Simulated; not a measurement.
# MgN2Be2, PBE: a self-consistent calculation at fixed positions

Program: an electronic-structure code (development build), plane waves with its own PAW datasets. The cell is strained, with displaced atoms. It was generated, and needn't be a real material.

## Input

Lengths are in Å, energies in eV and positions fractional. Keys for the starting density, mixing and convergence are left out.

```yaml
crystal:
  lattice:
    - [1.630509, 2.591028, 0.01933]
    - [-1.488415, 2.50899, 0.04214]
    - [-0.039271, 0.061101, 5.072962]
  atoms:
    - { symbol: Mg, position: [0.001319, 0.01858, 0.984552] }
    - { symbol: "N", position: [0.349809, 0.288406, 0.275635] }
    - { symbol: "N", position: [0.656243, 0.694007, 0.750417] }
    - { symbol: Be, position: [0.308716, 0.371966, 0.622733] }
    - { symbol: Be, position: [0.681649, 0.70993, 0.374731] }
kpoints:
  mp_grid: { grid: [7, 7, 4], shift: [0.0, 0.0, 0.0] }
magnetization:
  spin_polarized: false
scf:
  occupations: { method: cold, width: 0.2874 }
  lower_state_search: "off"
hamiltonian:
  pseudopotentials: { kind: paw }
  xc: pbe
basis:
  ecutwfc: 420
```

## Result

- Free energy: -2881.7009 eV per cell, -576.3402 eV per atom (its zero depends on the PAW datasets)
- Energy extrapolated to zero smearing: -2881.7009 eV per cell
- Valence electrons: 24
- k-points at the start of the run: 99
- Spin: not polarised

Electrons near each atom are the smooth valence density's integral over a sphere (radii in Å: Mg 1.40, N 1.02, Be 1.31). The spheres may overlap, only waves up to 11 Å⁻¹ are summed, and the values aren't ionic charges.

| Atom | Electrons |
|---|---|
| Mg 1 | 9.70 |
| N 2 | 5.08 |
| N 3 | 5.05 |
| Be 4 | 3.11 |
| Be 5 | 3.28 |

Long-wave Fourier components of the smooth valence density, as the integral over the cell of the density times exp(-iG·r), in electrons:

| h k l | d, Å | Re | Im |
|---|---|---|---|
| 0 0 1 | 5.071 | 6.02 | 0.86 |
| 1 0 0 | 2.724 | 2.72 | 0.00 |
| 0 1 0 | 2.595 | 4.50 | -0.82 |
| 1 1 0 | 2.547 | 2.39 | -0.88 |
| 0 0 2 | 2.536 | 0.61 | 2.28 |
| 1 0 -1 | 2.401 | 11.1 | -0.38 |
| 1 0 1 | 2.399 | 2.55 | 1.05 |
| 0 1 1 | 2.335 | 1.71 | -0.12 |
| 1 1 1 | 2.299 | 10.6 | -0.35 |
| 0 1 -1 | 2.287 | 11.0 | -0.54 |
| 1 1 -1 | 2.254 | 2.72 | -1.93 |
| 1 0 -2 | 1.857 | 7.01 | -0.86 |
| 1 0 2 | 1.855 | 7.75 | 0.53 |
| 0 1 2 | 1.838 | 6.85 | 0.30 |

This state isn't known to be the ground state.
